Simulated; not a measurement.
# Ag2Ga2S4, PBE: a self-consistent calculation at fixed positions

Program: an electronic-structure code (development build), plane waves with its own PAW datasets. The cell is strained, with displaced atoms. It was generated, and needn't be a real material.

## Input

Lengths are in Å, energies in eV and positions fractional. Keys for the starting density, mixing and convergence are left out.

```yaml
crystal:
  lattice:
    - [0.000173, 5.885381, -0.094692]
    - [5.711425, 0.000173, -0.084925]
    - [2.931659, 3.027362, -5.311449]
  atoms:
    - { symbol: Ag, position: [0.995447, 0.995241, 0.00187] }
    - { symbol: Ag, position: [0.76295, 0.242902, 0.472618] }
    - { symbol: Ga, position: [0.501561, 0.476029, 0.041417] }
    - { symbol: Ga, position: [0.225964, 0.72435, 0.522497] }
    - { symbol: S, position: [0.369664, 0.404751, 0.758617] }
    - { symbol: S, position: [0.647132, 0.154471, 0.230316] }
    - { symbol: S, position: [0.872476, 0.83491, 0.734519] }
    - { symbol: S, position: [0.163564, 0.608276, 0.235223] }
kpoints:
  mp_grid: { grid: [4, 4, 4], shift: [0.0, 0.5, 0.5] }
magnetization:
  spin_polarized: false
scf:
  occupations: { method: methfessel_paxton, width: 0.0184 }
  lower_state_search: "off"
hamiltonian:
  pseudopotentials: { kind: paw }
  xc: pbe
basis:
  ecutwfc: 420
```

## Result

- Free energy: -26358.3892 eV per cell, -3294.7987 eV per atom (its zero depends on the PAW datasets)
- Energy extrapolated to zero smearing: -26358.3892 eV per cell
- Valence electrons: 88
- k-points at the start of the run: 32
- Spin: not polarised

Electrons near each atom are the smooth valence density's integral over a sphere (radii in Å: Ag 1.40, Ga 1.40, S 1.32). The spheres may overlap, only waves up to 11 Å⁻¹ are summed, and the values aren't ionic charges.

| Atom | Electrons |
|---|---|
| Ag 1 | 18.07 |
| Ag 2 | 18.19 |
| Ga 3 | 12.40 |
| Ga 4 | 12.08 |
| S 5 | 5.34 |
| S 6 | 5.55 |
| S 7 | 5.44 |
| S 8 | 5.44 |

Long-wave Fourier components of the smooth valence density, as the integral over the cell of the density times exp(-iG·r), in electrons:

| h k l | d, Å | Re | Im |
|---|---|---|---|
| 0 0 1 | 5.218 | 0.78 | -4.21 |
| 1 0 1 | 5.197 | 6.24 | -1.91 |
| 0 1 1 | 5.072 | -0.68 | 5.10 |
| 1 0 0 | 5.056 | 7.79 | 5.50 |
| 0 1 0 | 4.948 | 1.82 | -6.00 |
| 1 -1 0 | 4.099 | 0.06 | 1.42 |
| 1 1 1 | 4.096 | 0.47 | -5.85 |
| 1 1 2 | 3.292 | 44.9 | -10.4 |
| 1 -1 1 | 3.225 | 44.4 | 6.86 |
| 1 -1 -1 | 3.221 | 42.7 | -12.9 |
| 1 1 0 | 3.156 | 45.1 | 15.5 |
| 1 0 2 | 3.038 | 1.36 | 7.90 |
| 0 1 2 | 3.010 | 12.0 | -0.23 |
| 1 0 -1 | 2.953 | -2.02 | -5.80 |

This state isn't known to be the ground state.
